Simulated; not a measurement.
# Ge2Fe4O8, PBE +U: a self-consistent calculation at fixed positions

Program: an electronic-structure code (development build), plane waves with its own PAW datasets. The cell matches entry 9009520 of the Crystallography Open Database, at 1.001 times its volume per atom.

## Input

Lengths are in Å, energies in eV and positions fractional. Keys for the starting density, mixing and convergence are left out.

```yaml
crystal:
  lattice:
    - [0.0, 4.20823885, 4.20823885]
    - [4.20823885, 0.0, 4.20823885]
    - [4.20823885, 4.20823885, 0.0]
  atoms:
    - { symbol: Ge, position: [0.125, 0.125, 0.125], spin: 0.0 }
    - { symbol: Ge, position: [0.875, 0.875, 0.875], spin: 0.0 }
    - { symbol: Fe, position: [0.5, 0.5, 0.5], spin: 4.0 }
    - { symbol: Fe, position: [0.0, 0.5, 0.5], spin: 4.0 }
    - { symbol: Fe, position: [0.5, 0.5, 0.0], spin: 4.0 }
    - { symbol: Fe, position: [0.5, 0.0, 0.5], spin: -4.0 }
    - { symbol: O, position: [0.2466, 0.2466, 0.2466], spin: 0.0 }
    - { symbol: O, position: [0.2398, 0.7534, 0.7534], spin: 0.0 }
    - { symbol: O, position: [0.2466, 0.2466, 0.7602], spin: 0.0 }
    - { symbol: O, position: [0.7534, 0.2398, 0.7534], spin: 0.0 }
    - { symbol: O, position: [0.7602, 0.2466, 0.2466], spin: 0.0 }
    - { symbol: O, position: [0.7534, 0.7534, 0.7534], spin: 0.0 }
    - { symbol: O, position: [0.2466, 0.7602, 0.2466], spin: 0.0 }
    - { symbol: O, position: [0.7534, 0.7534, 0.2398], spin: 0.0 }
kpoints:
  mp_grid: { grid: [4, 4, 4], shift: [0.0, 0.0, 0.0] }
magnetization:
  spin_polarized: true
scf:
  occupations: { method: fermi_dirac, width: 0.0553 }
hamiltonian:
  pseudopotentials: { kind: paw }
  xc: pbe
  hubbard:
    projectors: all-electron-ortho-atomic
    sites: [{ species: Fe, l: d, u_eff: 2.69 }]
basis:
  ecutwfc: 420
```

## Result

- Free energy: -31045.6932 eV per cell, -2217.5495 eV per atom (its zero depends on the PAW datasets)
- Energy extrapolated to zero smearing: -31045.6932 eV per cell
- Valence electrons: 140
- k-points at the start of the run: 36 (the crystal's symmetry wasn't imposed)
- Spin: collinear
- Total spin moment of the cell: about 8.0 μB

Electrons near each atom are the smooth valence density's integral over a sphere (radii in Å: Ge 1.40, Fe 1.40, O 0.95). The spheres may overlap, only waves up to 11 Å⁻¹ are summed, and the values aren't ionic charges. The spin moments are the program's own, from other spheres that don't overlap.

| Atom | Electrons | Spin moment, μB |
|---|---|---|
| Ge 1 | 14.80 | 0.01 |
| Ge 2 | 14.80 | 0.01 |
| Fe 3 | 15.40 | 3.42 |
| Fe 4 | 15.40 | 3.42 |
| Fe 5 | 15.40 | 3.42 |
| Fe 6 | 15.40 | -3.41 |
| O 7 | 5.77 | 0.04 |
| O 8 | 5.77 | 0.04 |
| O 9 | 5.77 | 0.04 |
| O 10 | 5.77 | 0.11 |
| O 11 | 5.77 | 0.04 |
| O 12 | 5.77 | 0.04 |
| O 13 | 5.77 | 0.11 |
| O 14 | 5.77 | 0.04 |

Long-wave Fourier components of the smooth valence density, as its integral over the cell times exp(-iG·r), in electrons:

| h k l | d, Å | Re | Im |
|---|---|---|---|
| 0 0 1 | 4.859 | -9.58 | 0.00 |
| 0 1 0 | 4.859 | -9.59 | 0.00 |
| 1 0 0 | 4.859 | -9.58 | 0.00 |
| 1 1 1 | 4.859 | 9.58 | 0.00 |
| 0 1 1 | 4.208 | 0.03 | 0.00 |
| 1 0 1 | 4.208 | -0.03 | 0.00 |
| 1 1 0 | 4.208 | 0.03 | 0.00 |
| 0 1 -1 | 2.976 | 19.0 | 0.00 |
| 1 0 -1 | 2.976 | 19.0 | 0.00 |
| 1 1 2 | 2.976 | -19.0 | 0.00 |
| 1 2 1 | 2.976 | -19.0 | 0.00 |
| 1 -1 0 | 2.976 | 19.0 | 0.00 |
| 2 1 1 | 2.976 | -19.0 | 0.00 |
| 0 1 2 | 2.538 | -32.9 | 0.00 |

This state isn't known to be the ground state.
